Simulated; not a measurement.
# Si3Pt9Mg3, a composed functional: a self-consistent calculation at fixed positions

Program: an electronic-structure code (development build), plane waves with its own PAW datasets. The cell is a known structure type with other elements put in, then strained and with its atoms displaced. It was generated, and needn't be a real material.

## Input

Lengths are in Å, energies in eV and positions fractional. Keys for the starting density, mixing and convergence are left out.

```yaml
crystal:
  lattice:
    - [4.959482, 8.278261, -0.152265]
    - [-4.846342, 8.212939, -0.070338]
    - [-0.024553, -0.038517, 3.013321]
  atoms:
    - { symbol: Si, position: [0.966762, 0.04304, 0.616975] }
    - { symbol: Si, position: [0.341268, 0.329832, 0.050281] }
    - { symbol: Si, position: [0.656052, 0.657603, 0.958613] }
    - { symbol: Pt, position: [0.512234, 0.315183, 0.425104] }
    - { symbol: Pt, position: [0.310034, 0.146779, 0.534188] }
    - { symbol: Pt, position: [0.156758, 0.517787, 0.495759] }
    - { symbol: Pt, position: [0.869152, 0.675509, 0.49819] }
    - { symbol: Pt, position: [0.504531, 0.846533, 0.427408] }
    - { symbol: Pt, position: [0.694557, 0.486327, 0.493537] }
    - { symbol: Mg, position: [0.33039, 0.67666, 0.917696] }
    - { symbol: Mg, position: [0.682115, 0.976627, 0.958748] }
    - { symbol: Mg, position: [0.004816, 0.322164, 0.956759] }
    - { symbol: Pt, position: [0.824942, 0.1905, 0.03909] }
    - { symbol: Pt, position: [0.189626, 0.972753, 0.990976] }
    - { symbol: Pt, position: [0.996723, 0.825437, 0.958383] }
kpoints:
  mp_grid: { grid: [2, 2, 6], shift: [0.5, 0.0, 0.5] }
magnetization:
  spin_polarized: false
scf:
  occupations: { method: gaussian, width: 0.1424 }
  lower_state_search: "off"
hamiltonian:
  pseudopotentials: { kind: paw }
  xc: { exchange: { slater: 0.51, pbe: 0.49 }, correlation: pbe }
basis:
  ecutwfc: 420
```

## Result

- Free energy: -118578.6074 eV per cell, -7905.2405 eV per atom (its zero depends on the PAW datasets)
- Energy extrapolated to zero smearing: -118578.5819 eV per cell
- Valence electrons: 204
- k-points at the start of the run: 12
- Spin: not polarised

Electrons near each atom are the smooth valence density's integral over a sphere (radii in Å: Si 1.40, Pt 1.40, Mg 1.40). The spheres may overlap, only waves up to 11 Å⁻¹ are summed, and the values aren't ionic charges.

| Atom | Electrons |
|---|---|
| Si 1 | 5.68 |
| Si 2 | 5.28 |
| Si 3 | 5.13 |
| Pt 4 | 17.31 |
| Pt 5 | 17.07 |
| Pt 6 | 17.18 |
| Pt 7 | 17.10 |
| Pt 8 | 17.23 |
| Pt 9 | 17.40 |
| Mg 10 | 8.96 |
| Mg 11 | 8.94 |
| Mg 12 | 8.97 |
| Pt 13 | 17.57 |
| Pt 14 | 17.15 |
| Pt 15 | 17.16 |

Long-wave Fourier components of the smooth valence density, as its integral over the cell times exp(-iG·r), in electrons:

| h k l | d, Å | Re | Im |
|---|---|---|---|
| 1 0 0 | 8.476 | 6.49 | 0.66 |
| 0 1 0 | 8.378 | 3.19 | 2.91 |
| 1 1 0 | 8.243 | -1.81 | -0.83 |
| 1 -1 0 | 4.902 | 0.79 | -23.5 |
| 2 1 0 | 4.821 | 7.24 | 22.1 |
| 1 2 0 | 4.767 | 0.98 | -24.5 |
| 2 0 0 | 4.238 | -5.23 | 2.09 |
| 0 2 0 | 4.189 | -6.55 | 5.43 |
| 2 2 0 | 4.122 | -6.82 | -3.39 |
| 2 -1 0 | 3.214 | -1.73 | -2.90 |
| 1 -2 0 | 3.198 | 3.42 | 0.76 |
| 3 1 0 | 3.175 | -4.61 | 12.3 |
| 3 2 0 | 3.138 | 9.19 | -13.7 |
| 1 3 0 | 3.134 | -2.27 | -2.50 |

This state isn't known to be the ground state.
